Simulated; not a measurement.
# Na2Au2O4, a composed functional: a self-consistent calculation at fixed positions

Program: an electronic-structure code (development build), plane waves with its own PAW datasets. The cell is strained, with displaced atoms. It was generated, and needn't be a real material.

## Input

Lengths are in Å, energies in eV and positions fractional. Keys for the starting density, mixing and convergence are left out.

```yaml
crystal:
  lattice:
    - [3.875815, -0.021474, 0.00866]
    - [1.969255, -5.652985, 0.014692]
    - [-0.012638, 0.010359, -5.652257]
  atoms:
    - { symbol: Na, position: [0.321793, 0.378784, 0.756183] }
    - { symbol: Na, position: [0.691605, 0.620662, 0.257221] }
    - { symbol: Au, position: [0.006026, 0.027268, 0.755612] }
    - { symbol: Au, position: [0.035941, 0.962576, 0.238822] }
    - { symbol: O, position: [0.126176, 0.753355, 0.994429] }
    - { symbol: O, position: [0.908323, 0.233529, 0.485212] }
    - { symbol: O, position: [0.890196, 0.242567, 0.990697] }
    - { symbol: O, position: [0.124113, 0.765277, 0.489103] }
kpoints:
  mp_grid: { grid: [3, 2, 2], shift: [0, 0, 0] }
magnetization:
  spin_polarized: false
scf:
  occupations: { method: fermi_dirac }
hamiltonian:
  pseudopotentials: { kind: paw }
  xc:
    exchange: pbe
    correlation: pbe
    exx: [{ coeff: 0.246, omega: 1.193 }, { coeff: 0.053 }]
basis:
  ecutwfc: 420
```

## Result

The hybrid ran on the mesh above. Its free energy and density were then corrected to a 5×3×3 mesh, by adding the change that a PBE run showed between the two meshes.

- Free energy: -31536.2412 eV per cell, -3942.0301 eV per atom (its zero depends on the PAW datasets)
- Valence electrons: 80
- k-points at the start of the run: 8
- Spin: not polarised

Electrons near each atom are the smooth valence density's integral over a sphere (radii in Å: Na 1.40, Au 1.40, O 0.95). The spheres may overlap, only waves up to 11 Å⁻¹ are summed, and the values aren't ionic charges.

| Atom | Electrons |
|---|---|
| Na 1 | 8.32 |
| Na 2 | 8.34 |
| Au 3 | 18.63 |
| Au 4 | 18.81 |
| O 5 | 5.78 |
| O 6 | 5.68 |
| O 7 | 5.78 |
| O 8 | 5.78 |

Long-wave Fourier components of the smooth valence density, as its integral over the cell times exp(-iG·r), in electrons:

| h k l | d, Å | Re | Im |
|---|---|---|---|
| 0 0 1 | 5.652 | 1.67 | -0.35 |
| 0 1 0 | 5.642 | 21.6 | 0.98 |
| 0 1 -1 | 4.000 | -15.0 | -0.45 |
| 0 1 1 | 3.986 | 16.6 | -0.12 |
| 1 1 0 | 3.678 | 35.4 | -3.41 |
| 1 0 0 | 3.653 | 35.5 | -4.41 |
| 1 1 -1 | 3.090 | 11.4 | 0.74 |
| 1 1 1 | 3.075 | -8.81 | 0.88 |
| 1 0 -1 | 3.072 | -9.19 | 0.11 |
| 1 0 1 | 3.064 | 11.0 | -0.79 |
| 0 0 2 | 2.826 | -17.6 | 2.56 |
| 0 2 0 | 2.821 | 3.69 | 1.01 |
| 1 2 0 | 2.714 | 20.3 | -1.14 |
| 1 -1 0 | 2.684 | 21.4 | -2.93 |

This state isn't known to be the ground state.
